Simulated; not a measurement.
# NBrH4, revPBE: a self-consistent calculation at fixed positions

Program: an electronic-structure code (development build), plane waves with its own PAW datasets. The cell is strained, with displaced atoms. It was generated, and needn't be a real material.

## Input

Lengths are in Å, energies in eV and positions fractional. Keys for the starting density, mixing and convergence are left out.

```yaml
crystal:
  lattice:
    - [3.987114, -0.026673, 0.025868]
    - [-0.026673, 3.945953, -0.004885]
    - [0.025868, -0.004885, 3.981719]
  atoms:
    - { symbol: "N", position: [0.002998, 0.012098, 0.002459] }
    - { symbol: Br, position: [0.506965, 0.50916, 0.491595] }
    - { symbol: H, position: [0.137092, 0.155302, 0.14396] }
    - { symbol: H, position: [0.140477, 0.870782, 0.85627] }
    - { symbol: H, position: [0.85199, 0.851168, 0.151046] }
    - { symbol: H, position: [0.840972, 0.154651, 0.858719] }
kpoints:
  mp_grid: { grid: [5, 5, 5], shift: [0.5, 0.0, 0.5] }
magnetization:
  spin_polarized: false
scf:
  occupations: { method: fermi_dirac }
  lower_state_search: "off"
hamiltonian:
  pseudopotentials: { kind: paw }
  xc: revpbe
basis:
  ecutwfc: 420
```

## Result

- Free energy: -3239.3990 eV per cell, -539.8998 eV per atom (its zero depends on the PAW datasets)
- Energy extrapolated to zero smearing: -3239.3990 eV per cell
- Valence electrons: 16
- k-points at the start of the run: 63
- Spin: not polarised

Electrons near each atom are the smooth valence density's integral over a sphere (radii in Å: N 1.02, Br 1.40, H 0.66). The spheres may overlap, only waves up to 11 Å⁻¹ are summed, and the values aren't ionic charges.

| Atom | Electrons |
|---|---|
| N 1 | 5.76 |
| Br 2 | 6.14 |
| H 3 | 1.07 |
| H 4 | 1.03 |
| H 5 | 0.89 |
| H 6 | 0.90 |

Long-wave Fourier components of the smooth valence density, as its integral over the cell times exp(-iG·r), in electrons:

| h k l | d, Å | Re | Im |
|---|---|---|---|
| 1 0 0 | 3.987 | 1.28 | 0.19 |
| 0 0 1 | 3.982 | 1.30 | -0.32 |
| 0 1 0 | 3.946 | 1.28 | -0.14 |
| 1 0 1 | 2.836 | 6.70 | -0.11 |
| 1 -1 0 | 2.823 | 6.66 | 0.24 |
| 0 1 -1 | 2.806 | 6.54 | -0.56 |
| 0 1 1 | 2.799 | 6.59 | -0.35 |
| 1 0 -1 | 2.799 | 6.56 | -0.20 |
| 1 1 0 | 2.786 | 6.48 | -0.59 |
| 1 -1 1 | 2.315 | 1.76 | -0.80 |
| 1 -1 -1 | 2.291 | 1.65 | 1.09 |
| 1 1 1 | 2.291 | 1.74 | 0.56 |
| 1 1 -1 | 2.275 | 1.71 | -0.86 |
| 2 0 0 | 1.993 | 2.60 | -0.20 |

This state isn't known to be the ground state.
